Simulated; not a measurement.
# V6F8, PBE: a self-consistent calculation at fixed positions

Program: an electronic-structure code (development build), plane waves with its own PAW datasets. The cell is a known structure type with other elements put in, then strained and with its atoms displaced. It was generated, and needn't be a real material.

## Input

Lengths are in Å, energies in eV and positions fractional. Keys for the starting density, mixing and convergence are left out.

```yaml
crystal:
  lattice:
    - [7.779929, 0.000396, 0.00152]
    - [-3.889621, 6.748616, 0.003707]
    - [0.000551, 0.001869, 2.822062]
  atoms:
    - { symbol: V, position: [0.501306, 0.136537, 0.219054] }
    - { symbol: V, position: [0.347336, 0.479692, 0.796732] }
    - { symbol: V, position: [0.858061, 0.348315, 0.210327] }
    - { symbol: V, position: [0.509539, 0.878754, 0.733687] }
    - { symbol: V, position: [0.629496, 0.514305, 0.230709] }
    - { symbol: V, position: [0.130814, 0.626637, 0.75804] }
    - { symbol: F, position: [0.346596, 0.290027, 0.25659] }
    - { symbol: F, position: [0.051988, 0.34736, 0.767501] }
    - { symbol: F, position: [0.707546, 0.062547, 0.284731] }
    - { symbol: F, position: [0.633883, 0.694118, 0.718102] }
    - { symbol: F, position: [0.966444, 0.672956, 0.231665] }
    - { symbol: F, position: [0.29455, 0.962489, 0.706249] }
    - { symbol: F, position: [0.316966, 0.647807, 0.243951] }
    - { symbol: F, position: [0.670033, 0.338359, 0.730924] }
kpoints:
  mp_grid: { grid: [3, 3, 6], shift: [0.0, 0.0, 0.5] }
magnetization:
  spin_polarized: false
scf:
  occupations: { method: fermi_dirac }
  lower_state_search: "off"
hamiltonian:
  pseudopotentials: { kind: paw }
  xc: pbe
basis:
  ecutwfc: 420
```

## Result

- Free energy: -23933.0816 eV per cell, -1709.5058 eV per atom (its zero depends on the PAW datasets)
- Energy extrapolated to zero smearing: -23932.8965 eV per cell
- Valence electrons: 134
- k-points at the start of the run: 27
- Spin: not polarised

Electrons near each atom are the smooth valence density's integral over a sphere (radii in Å: V 1.40, F 0.96). The spheres may overlap, only waves up to 11 Å⁻¹ are summed, and the values aren't ionic charges.

| Atom | Electrons |
|---|---|
| V 1 | 13.24 |
| V 2 | 13.31 |
| V 3 | 13.21 |
| V 4 | 12.90 |
| V 5 | 13.06 |
| V 6 | 13.24 |
| F 7 | 6.80 |
| F 8 | 6.83 |
| F 9 | 6.84 |
| F 10 | 6.82 |
| F 11 | 6.75 |
| F 12 | 6.76 |
| F 13 | 6.92 |
| F 14 | 6.91 |

Long-wave Fourier components of the smooth valence density, as its integral over the cell times exp(-iG·r), in electrons:

| h k l | d, Å | Re | Im |
|---|---|---|---|
| 0 1 0 | 6.749 | -27.8 | -3.44 |
| 1 0 0 | 6.741 | -27.8 | -1.24 |
| 1 -1 0 | 6.740 | -27.6 | 1.25 |
| 1 1 0 | 3.895 | -3.19 | 3.71 |
| 1 -2 0 | 3.895 | -6.47 | -4.56 |
| 2 -1 0 | 3.890 | -4.76 | -0.84 |
| 0 2 0 | 3.374 | 4.65 | -1.77 |
| 2 0 0 | 3.370 | 2.93 | -3.77 |
| 2 -2 0 | 3.370 | 5.52 | -2.15 |
| 0 0 1 | 2.822 | 3.46 | -0.21 |
| 0 1 1 | 2.605 | -22.9 | -3.65 |
| 1 0 1 | 2.604 | 19.3 | -0.49 |
| 1 -1 -1 | 2.603 | 17.3 | 0.93 |
| 1 -1 1 | 2.603 | -18.2 | -0.61 |

This state isn't known to be the ground state.
